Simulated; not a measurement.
# Cl2H2Ca, PBE: a self-consistent calculation at fixed positions

Program: an electronic-structure code (development build), plane waves with its own PAW datasets. The cell is a crystal's, with a point defect. It was generated, and needn't be a real material.

## Input

Lengths are in Å, energies in eV and positions fractional. Keys for the starting density, mixing and convergence are left out.

```yaml
crystal:
  lattice:
    - [3.910592, 0.005928, -0.045176]
    - [0.005928, 3.888034, 0.065975]
    - [-0.080351, 0.117345, 7.043125]
  atoms:
    - { symbol: Cl, position: [0.256411, 0.269738, 0.652414] }
    - { symbol: Cl, position: [0.760579, 0.764283, 0.362098] }
    - { symbol: H, position: [0.743476, 0.258841, 0.988223] }
    - { symbol: H, position: [0.252839, 0.737875, 0.995893] }
    - { symbol: Ca, position: [0.237151, 0.237337, 0.192307] }
kpoints:
  mp_grid: { grid: [5, 5, 3], shift: [0.5, 0.0, 0.0] }
magnetization:
  spin_polarized: false
scf:
  occupations: { method: fermi_dirac, width: 0.0934 }
  lower_state_search: "off"
hamiltonian:
  pseudopotentials: { kind: paw }
  xc: pbe
basis:
  ecutwfc: 420
```

## Result

- Free energy: -4008.1812 eV per cell, -801.6362 eV per atom (its zero depends on the PAW datasets)
- Energy extrapolated to zero smearing: -4008.0865 eV per cell
- Valence electrons: 26
- k-points at the start of the run: 38
- Spin: not polarised

Electrons near each atom are the smooth valence density's integral over a sphere (radii in Å: Cl 1.28, H 0.66, Ca 1.40). The spheres may overlap, only waves up to 11 Å⁻¹ are summed, and the values aren't ionic charges.

| Atom | Electrons |
|---|---|
| Cl 1 | 5.95 |
| Cl 2 | 6.15 |
| H 3 | 0.50 |
| H 4 | 0.51 |
| Ca 5 | 8.32 |

Long-wave Fourier components of the smooth valence density, as its integral over the cell times exp(-iG·r), in electrons:

| h k l | d, Å | Re | Im |
|---|---|---|---|
| 0 0 1 | 7.039 | -2.69 | -7.47 |
| 1 0 0 | 3.910 | 0.62 | -6.57 |
| 0 1 0 | 3.886 | 0.29 | -6.49 |
| 0 0 2 | 3.519 | -5.41 | -3.87 |
| 1 0 -1 | 3.452 | -0.70 | -1.66 |
| 0 1 1 | 3.452 | 0.90 | -3.64 |
| 1 0 1 | 3.385 | 0.74 | -3.26 |
| 0 1 -1 | 3.355 | -0.59 | -1.25 |
| 1 1 0 | 2.761 | -9.99 | 0.18 |
| 1 -1 0 | 2.751 | 10.1 | 0.34 |
| 0 1 2 | 2.654 | -9.02 | 4.50 |
| 1 0 -2 | 2.646 | 8.45 | 4.11 |
| 1 -1 -1 | 2.598 | -2.53 | 4.39 |
| 1 0 2 | 2.586 | -8.85 | 4.06 |

This state isn't known to be the ground state.
